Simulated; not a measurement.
# Cl6Al2, r2SCAN: a self-consistent calculation at fixed positions

Program: an electronic-structure code (development build), plane waves with its own PAW datasets. The cell matches entry 1535669 of the Crystallography Open Database, at 1.006 times its volume per atom.

## Input

Lengths are in Å, energies in eV and positions fractional. Keys for the starting density, mixing and convergence are left out.

```yaml
crystal:
  lattice:
    - [2.963334, 5.127962, 0.0]
    - [2.963334, -5.127962, 0.0]
    - [1.929454, 0.0, -5.851258]
  atoms:
    - { symbol: Cl, position: [0.42689, 0.06951, 0.2248] }
    - { symbol: Cl, position: [0.93049, 0.57311, 0.7752] }
    - { symbol: Cl, position: [0.57311, 0.93049, 0.7752] }
    - { symbol: Cl, position: [0.06951, 0.42689, 0.2248] }
    - { symbol: Cl, position: [0.2147, 0.2147, 0.7737] }
    - { symbol: Cl, position: [0.7853, 0.7853, 0.2263] }
    - { symbol: Al, position: [0.1662, 0.8338, 0.0] }
    - { symbol: Al, position: [0.8338, 0.1662, 0.0] }
kpoints:
  mp_grid: { grid: [4, 4, 3], shift: [0.5, 0.5, 0.0] }
magnetization:
  spin_polarized: false
scf:
  occupations: { method: fermi_dirac }
  lower_state_search: "off"
hamiltonian:
  pseudopotentials: { kind: paw }
  xc: r2scan
basis:
  ecutwfc: 500
```

## Result

- Free energy: -7596.1649 eV per cell, -949.5206 eV per atom (its zero depends on the PAW datasets)
- Energy extrapolated to zero smearing: -7596.1649 eV per cell
- Valence electrons: 48
- k-points at the start of the run: 16
- Spin: not polarised

Electrons near each atom are the smooth valence density's integral over a sphere (radii in Å: Cl 1.28, Al 1.40). The spheres may overlap, only waves up to 11 Å⁻¹ are summed, and the values aren't ionic charges.

| Atom | Electrons |
|---|---|
| Cl 1 | 6.32 |
| Cl 2 | 6.32 |
| Cl 3 | 6.32 |
| Cl 4 | 6.32 |
| Cl 5 | 6.32 |
| Cl 6 | 6.32 |
| Al 7 | 2.44 |
| Al 8 | 2.44 |

Long-wave Fourier components of the smooth valence density, as its integral over the cell times exp(-iG·r), in electrons:

| h k l | d, Å | Re | Im |
|---|---|---|---|
| 0 0 1 | 5.851 | 8.97 | 0.00 |
| 1 -1 0 | 5.128 | -4.21 | 0.00 |
| 0 1 0 | 4.934 | 3.88 | 0.00 |
| 1 0 0 | 4.934 | 3.88 | 0.00 |
| 0 1 1 | 4.417 | 2.62 | 0.00 |
| 1 0 1 | 4.417 | 2.62 | 0.00 |
| 1 -1 1 | 3.857 | -1.31 | 0.00 |
| 1 -1 -1 | 3.857 | -1.31 | 0.00 |
| 0 1 -1 | 3.346 | -0.02 | 0.00 |
| 1 0 -1 | 3.346 | -0.02 | 0.00 |
| 0 0 2 | 2.926 | -18.4 | 0.00 |
| 1 -2 0 | 2.922 | 0.71 | 0.00 |
| 2 -1 0 | 2.922 | 0.71 | 0.00 |
| 1 1 1 | 2.918 | 0.14 | 0.00 |

This state isn't known to be the ground state.
